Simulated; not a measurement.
# Cu2Si3GdPt2, r2SCAN: a self-consistent calculation at fixed positions

Program: an electronic-structure code (development build), plane waves with its own PAW datasets. The cell is a stack of two films. It was generated, and needn't be a real material.

## Input

Lengths are in Å, energies in eV and positions fractional. Keys for the starting density, mixing and convergence are left out.

```yaml
crystal:
  lattice:
    - [3.835751, -0.004281, -0.012086]
    - [-0.004281, 3.816361, 0.000443]
    - [-0.027306, 0.001, 8.663095]
  atoms:
    - { symbol: Cu, position: [0.245702, 0.501782, 0.202105], spin: 1.0 }
    - { symbol: Cu, position: [0.745354, 0.998271, 0.203966], spin: 1.0 }
    - { symbol: Si, position: [0.742422, 0.491112, 0.075678] }
    - { symbol: Si, position: [0.244004, 0.996405, 0.343188] }
    - { symbol: Gd, position: [0.75178, 0.4999, 0.483972], spin: 7.0 }
    - { symbol: Pt, position: [0.322708, 0.972068, 0.85441] }
    - { symbol: Pt, position: [0.822967, 0.476368, 0.854492] }
    - { symbol: Si, position: [0.310029, 0.483706, 0.683288] }
kpoints:
  mp_grid: { grid: [5, 5, 2], shift: [0.5, 0.5, 0.5] }
magnetization:
  spin_polarized: true
scf:
  occupations: { method: fermi_dirac }
hamiltonian:
  pseudopotentials: { kind: paw }
  xc: r2scan
basis:
  ecutwfc: 500
```

## Result

- Free energy: -49598.7368 eV per cell, -6199.8421 eV per atom (its zero depends on the PAW datasets)
- Energy extrapolated to zero smearing: -49598.6882 eV per cell
- Valence electrons: 104
- k-points at the start of the run: 25
- Spin: collinear
- Total spin moment of the cell: about 7.3 μB

Electrons near each atom are the smooth valence density's integral over a sphere (radii in Å: Cu 1.40, Si 1.40, Gd 1.40, Pt 1.40). The spheres may overlap, only waves up to 11 Å⁻¹ are summed, and the values aren't ionic charges. The spin moments are the program's own, from other spheres that don't overlap.

| Atom | Electrons | Spin moment, μB |
|---|---|---|
| Cu 1 | 19.25 | -0.01 |
| Cu 2 | 19.26 | 0.00 |
| Si 3 | 4.96 | 0.01 |
| Si 4 | 3.77 | -0.03 |
| Gd 5 | 16.01 | 6.96 |
| Pt 6 | 17.13 | 0.02 |
| Pt 7 | 17.64 | 0.00 |
| Si 8 | 4.04 | 0.01 |

Long-wave Fourier components of the smooth valence density, as its integral over the cell times exp(-iG·r), in electrons:

| h k l | d, Å | Re | Im |
|---|---|---|---|
| 0 0 1 | 8.663 | 14.5 | -11.3 |
| 0 0 2 | 4.332 | -22.6 | 10.0 |
| 1 0 0 | 3.836 | -0.56 | 10.7 |
| 0 1 0 | 3.816 | -14.3 | 0.46 |
| 1 0 -1 | 3.515 | -1.91 | -8.30 |
| 1 0 1 | 3.499 | 2.07 | -9.37 |
| 0 1 1 | 3.493 | 10.1 | -0.61 |
| 0 1 -1 | 3.492 | 9.76 | 1.17 |
| 0 0 3 | 2.888 | -48.9 | 21.7 |
| 1 0 -2 | 2.881 | 1.77 | 10.7 |
| 0 1 2 | 2.864 | -10.7 | 0.30 |
| 0 1 -2 | 2.863 | -10.2 | -0.99 |
| 1 0 2 | 2.863 | -1.00 | 11.5 |
| 1 -1 0 | 2.708 | -11.9 | 1.38 |

This state isn't known to be the ground state.
